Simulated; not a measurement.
# Cd2As2Cl2H2, revPBE0: a self-consistent calculation at fixed positions

Program: an electronic-structure code (development build), plane waves with its own PAW datasets. The cell is a known structure type with other elements put in, then strained and with its atoms displaced. It was generated, and needn't be a real material.

## Input

Lengths are in Å, energies in eV and positions fractional. Keys for the starting density, mixing and convergence are left out.

```yaml
crystal:
  lattice:
    - [4.004148, 0.033476, -0.008233]
    - [-1.973083, 3.374058, -0.000919]
    - [-0.022984, -0.016232, 11.166722]
  atoms:
    - { symbol: Cd, position: [0.339234, 0.673269, 0.007388] }
    - { symbol: Cd, position: [0.669786, 0.332621, 0.508676] }
    - { symbol: As, position: [0.988317, 0.982328, 0.088416] }
    - { symbol: As, position: [0.00359, 0.999825, 0.589337] }
    - { symbol: Cl, position: [0.335256, 0.661528, 0.343874] }
    - { symbol: Cl, position: [0.656299, 0.325763, 0.839474] }
    - { symbol: H, position: [0.008089, 0.002516, 0.179573] }
    - { symbol: H, position: [0.002509, 0.001372, 0.679205] }
kpoints:
  mp_grid: { grid: [3, 3, 1], shift: [0, 0, 0] }
magnetization:
  spin_polarized: false
scf:
  occupations: { method: cold, width: 0.1186 }
hamiltonian:
  pseudopotentials: { kind: paw }
  xc: revpbe0
basis:
  ecutwfc: 420
```

## Result

The hybrid ran on the mesh above. Its free energy and density were then corrected to a 5×5×2 mesh, by adding the change that a revPBE run showed between the two meshes.

- Free energy: -28430.0835 eV per cell, -3553.7604 eV per atom (its zero depends on the PAW datasets)
- Valence electrons: 86
- k-points at the start of the run: 5
- Spin: not polarised

Electrons near each atom are the smooth valence density's integral over a sphere (radii in Å: Cd 1.40, As 1.40, Cl 1.28, H 0.66). The spheres may overlap, only waves up to 11 Å⁻¹ are summed, and the values aren't ionic charges.

| Atom | Electrons |
|---|---|
| Cd 1 | 18.88 |
| Cd 2 | 18.89 |
| As 3 | 14.83 |
| As 4 | 14.84 |
| Cl 5 | 6.21 |
| Cl 6 | 6.21 |
| H 7 | 1.56 |
| H 8 | 1.64 |

Long-wave Fourier components of the smooth valence density, as its integral over the cell times exp(-iG·r), in electrons:

| h k l | d, Å | Re | Im |
|---|---|---|---|
| 0 0 1 | 11.167 | -0.10 | 0.33 |
| 0 0 2 | 5.583 | 40.4 | -17.7 |
| 0 0 3 | 3.722 | 0.19 | -0.03 |
| 1 0 0 | 3.473 | 4.00 | 0.81 |
| 1 -1 0 | 3.422 | 4.42 | -0.50 |
| 0 1 0 | 3.390 | 5.15 | 1.29 |
| 1 0 -1 | 3.321 | 5.79 | -19.8 |
| 1 0 1 | 3.312 | -7.25 | -20.1 |
| 1 -1 -1 | 3.274 | -6.83 | 20.4 |
| 1 -1 1 | 3.270 | 7.33 | 20.2 |
| 0 1 -1 | 3.247 | -7.04 | 21.7 |
| 0 1 1 | 3.242 | 8.28 | 22.1 |
| 1 0 -2 | 2.956 | -4.81 | 21.4 |
| 1 0 2 | 2.943 | -3.21 | -20.3 |

This state isn't known to be the ground state.
